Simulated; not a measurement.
# Ru2Ga4Ce2, a composed functional: a self-consistent calculation at fixed positions

Program: an electronic-structure code (development build), plane waves with its own PAW datasets. The cell is disordered. It was generated, and needn't be a real material.

## Input

Lengths are in Å, energies in eV and positions fractional. Keys for the starting density, mixing and convergence are left out.

```yaml
crystal:
  lattice:
    - [5.394092, 0.90144, -0.779072]
    - [-1.019599, 6.002336, -0.006865]
    - [0.356163, 0.691954, 4.837504]
  atoms:
    - { symbol: Ru, position: [0.409068, 0.605963, 0.715885] }
    - { symbol: Ru, position: [0.684378, 0.185262, 0.562654] }
    - { symbol: Ga, position: [0.866574, 0.585372, 0.678332] }
    - { symbol: Ce, position: [0.203624, 0.053404, 0.781364] }
    - { symbol: Ce, position: [0.063372, 0.410897, 0.215287] }
    - { symbol: Ga, position: [0.577142, 0.290003, 0.054144] }
    - { symbol: Ga, position: [0.427359, 0.740625, 0.209283] }
    - { symbol: Ga, position: [0.753121, 0.869076, 0.944853] }
kpoints:
  mp_grid: { grid: [3, 3, 4], shift: [0.0, 0.5, 0.0] }
magnetization:
  spin_polarized: false
scf:
  occupations: { method: fermi_dirac }
  lower_state_search: "off"
hamiltonian:
  pseudopotentials: { kind: paw }
  xc: { exchange: rpbe, correlation: pbe }
basis:
  ecutwfc: 420
```

## Result

- Free energy: -40097.0291 eV per cell, -5012.1286 eV per atom (its zero depends on the PAW datasets)
- Energy extrapolated to zero smearing: -40096.7951 eV per cell
- Valence electrons: 108
- k-points at the start of the run: 19
- Spin: not polarised

Electrons near each atom are the smooth valence density's integral over a sphere (radii in Å: Ru 1.40, Ga 1.40, Ce 1.40). The spheres may overlap, only waves up to 11 Å⁻¹ are summed, and the values aren't ionic charges.

| Atom | Electrons |
|---|---|
| Ru 1 | 15.14 |
| Ru 2 | 15.09 |
| Ga 3 | 12.18 |
| Ce 4 | 9.47 |
| Ce 5 | 9.46 |
| Ga 6 | 12.28 |
| Ga 7 | 12.23 |
| Ga 8 | 12.35 |

Long-wave Fourier components of the smooth valence density, as its integral over the cell times exp(-iG·r), in electrons:

| h k l | d, Å | Re | Im |
|---|---|---|---|
| 0 1 0 | 6.040 | -10.3 | 2.78 |
| 1 0 0 | 5.518 | -18.9 | 13.6 |
| 0 0 1 | 4.856 | 7.32 | 17.2 |
| 1 1 0 | 4.081 | 7.90 | 2.68 |
| 1 -1 0 | 4.067 | -8.82 | 7.57 |
| 0 1 1 | 4.041 | 0.65 | 5.77 |
| 1 0 -1 | 3.730 | 1.76 | -3.45 |
| 0 1 -1 | 3.571 | 10.0 | 5.46 |
| 1 0 1 | 3.566 | -13.0 | 2.61 |
| 1 -1 -1 | 3.317 | 3.04 | -8.98 |
| 1 1 1 | 3.207 | -8.17 | 4.40 |
| 1 1 -1 | 3.047 | -1.73 | 4.28 |
| 0 2 0 | 3.020 | -12.2 | -10.7 |
| 1 -1 1 | 2.951 | 21.6 | 10.7 |

This state isn't known to be the ground state.
